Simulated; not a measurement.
# Cu2Ga2Br8, a composed functional: a self-consistent calculation at fixed positions

Program: an electronic-structure code (development build), plane waves with its own PAW datasets. The cell is a known structure type with other elements put in, at an estimated volume. It was generated, and needn't be a real material.

## Input

Lengths are in Å, energies in eV and positions fractional. Keys for the starting density, mixing and convergence are left out.

```yaml
crystal:
  lattice:
    - [5.687694, 0.0, 0.0]
    - [0.0, 5.687694, 0.0]
    - [0.0, 0.0, 10.720535]
  atoms:
    - { symbol: Cu, position: [0.0, 0.0, 0.5] }
    - { symbol: Cu, position: [0.0, 0.0, 0.0] }
    - { symbol: Ga, position: [0.0, 0.5, 0.25] }
    - { symbol: Ga, position: [0.5, 0.0, 0.75] }
    - { symbol: Br, position: [0.2329, 0.26724, 0.37595] }
    - { symbol: Br, position: [0.26724, 0.7671, 0.62405] }
    - { symbol: Br, position: [0.7671, 0.73276, 0.37595] }
    - { symbol: Br, position: [0.73276, 0.2329, 0.62405] }
    - { symbol: Br, position: [0.2329, 0.73276, 0.12405] }
    - { symbol: Br, position: [0.26724, 0.2329, 0.87595] }
    - { symbol: Br, position: [0.7671, 0.26724, 0.12405] }
    - { symbol: Br, position: [0.73276, 0.7671, 0.87595] }
kpoints:
  mp_grid: { grid: [3, 3, 2], shift: [0.0, 0.0, 0.5] }
magnetization:
  spin_polarized: false
scf:
  occupations: { method: gaussian, width: 0.0155 }
  lower_state_search: "off"
hamiltonian:
  pseudopotentials: { kind: paw }
  xc: { exchange: { rpbe: 0.72, pbe: 0.28 }, correlation: lyp }
basis:
  ecutwfc: 420
```

## Result

- Free energy: -43141.4177 eV per cell, -3595.1181 eV per atom (its zero depends on the PAW datasets)
- Energy extrapolated to zero smearing: -43141.4177 eV per cell
- Valence electrons: 120
- k-points at the start of the run: 3
- Spin: not polarised

Electrons near each atom are the smooth valence density's integral over a sphere (radii in Å: Cu 1.40, Ga 1.40, Br 1.40). The spheres may overlap, only waves up to 11 Å⁻¹ are summed, and the values aren't ionic charges.

| Atom | Electrons |
|---|---|
| Cu 1 | 18.55 |
| Cu 2 | 18.55 |
| Ga 3 | 12.36 |
| Ga 4 | 12.36 |
| Br 5 | 6.18 |
| Br 6 | 6.18 |
| Br 7 | 6.18 |
| Br 8 | 6.18 |
| Br 9 | 6.18 |
| Br 10 | 6.18 |
| Br 11 | 6.18 |
| Br 12 | 6.18 |

Long-wave Fourier components of the smooth valence density, as its integral over the cell times exp(-iG·r), in electrons:

| h k l | d, Å | Re | Im |
|---|---|---|---|
| 0 1 0 | 5.688 | 34.8 | 0.00 |
| 1 0 0 | 5.688 | 34.8 | 0.00 |
| 0 0 2 | 5.360 | 12.6 | 0.00 |
| 0 1 1 | 5.024 | 0.00 | 25.0 |
| 0 1 -1 | 5.024 | 0.00 | -25.0 |
| 1 0 1 | 5.024 | 0.00 | -25.0 |
| 1 0 -1 | 5.024 | 0.00 | 25.0 |
| 1 1 0 | 4.022 | 11.6 | 0.00 |
| 1 -1 0 | 4.022 | 11.6 | 0.00 |
| 0 1 2 | 3.901 | 31.9 | 0.00 |
| 0 1 -2 | 3.901 | 31.9 | 0.00 |
| 1 0 2 | 3.901 | 31.9 | 0.00 |
| 1 0 -2 | 3.901 | 31.9 | 0.00 |
| 1 1 2 | 3.217 | 48.7 | -25.5 |

This state isn't known to be the ground state.
